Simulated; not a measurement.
# H2Si2Sm, PBE: a self-consistent calculation at fixed positions

Program: an electronic-structure code (development build), plane waves with its own PAW datasets. The cell is a known structure type with other elements put in, then strained and with its atoms displaced. It was generated, and needn't be a real material.

## Input

Lengths are in Å, energies in eV and positions fractional. Keys for the starting density, mixing and convergence are left out.

```yaml
crystal:
  lattice:
    - [0.048366, 4.016814, -0.01132]
    - [4.007885, 0.048366, -0.129177]
    - [2.180875, 2.045977, -4.734228]
  atoms:
    - { symbol: H, position: [0.696241, 0.150904, 0.521319] }
    - { symbol: H, position: [0.255415, 0.663341, 0.50167] }
    - { symbol: Si, position: [0.368342, 0.37303, 0.19121] }
    - { symbol: Si, position: [0.604259, 0.642443, 0.750976] }
    - { symbol: Sm, position: [0.943909, 0.011629, 0.998882] }
kpoints:
  mp_grid: { grid: [5, 5, 4], shift: [0.5, 0.0, 0.5] }
magnetization:
  spin_polarized: false
scf:
  occupations: { method: fermi_dirac }
  lower_state_search: "off"
hamiltonian:
  pseudopotentials: { kind: paw }
  xc: pbe
basis:
  ecutwfc: 420
```

## Result

- Free energy: -9541.9552 eV per cell, -1908.3910 eV per atom (its zero depends on the PAW datasets)
- Energy extrapolated to zero smearing: -9541.5877 eV per cell
- Valence electrons: 26
- k-points at the start of the run: 50
- Spin: not polarised

Electrons near each atom are the smooth valence density's integral over a sphere (radii in Å: H 0.66, Si 1.40, Sm 1.40). The spheres may overlap, only waves up to 11 Å⁻¹ are summed, and the values aren't ionic charges.

| Atom | Electrons |
|---|---|
| H 1 | 0.55 |
| H 2 | 0.51 |
| Si 3 | 3.51 |
| Si 4 | 3.52 |
| Sm 5 | 13.74 |

Long-wave Fourier components of the smooth valence density, as its integral over the cell times exp(-iG·r), in electrons:

| h k l | d, Å | Re | Im |
|---|---|---|---|
| 0 0 1 | 4.657 | 11.3 | 0.34 |
| 0 1 1 | 3.765 | 7.35 | -1.14 |
| 1 0 1 | 3.694 | 7.08 | 2.94 |
| 1 0 0 | 3.682 | 6.77 | 3.29 |
| 0 1 0 | 3.592 | 7.83 | -0.65 |
| 1 1 1 | 2.869 | 8.68 | 1.94 |
| 1 -1 0 | 2.801 | 7.81 | 4.04 |
| 0 1 2 | 2.533 | 7.36 | -0.34 |
| 1 1 2 | 2.498 | 8.16 | 2.85 |
| 1 0 2 | 2.462 | 6.73 | 2.65 |
| 1 0 -1 | 2.451 | 7.17 | 2.36 |
| 1 -1 -1 | 2.446 | 7.63 | 2.40 |
| 1 1 0 | 2.390 | 7.24 | 2.53 |
| 0 1 -1 | 2.379 | 6.91 | -0.63 |

This state isn't known to be the ground state.
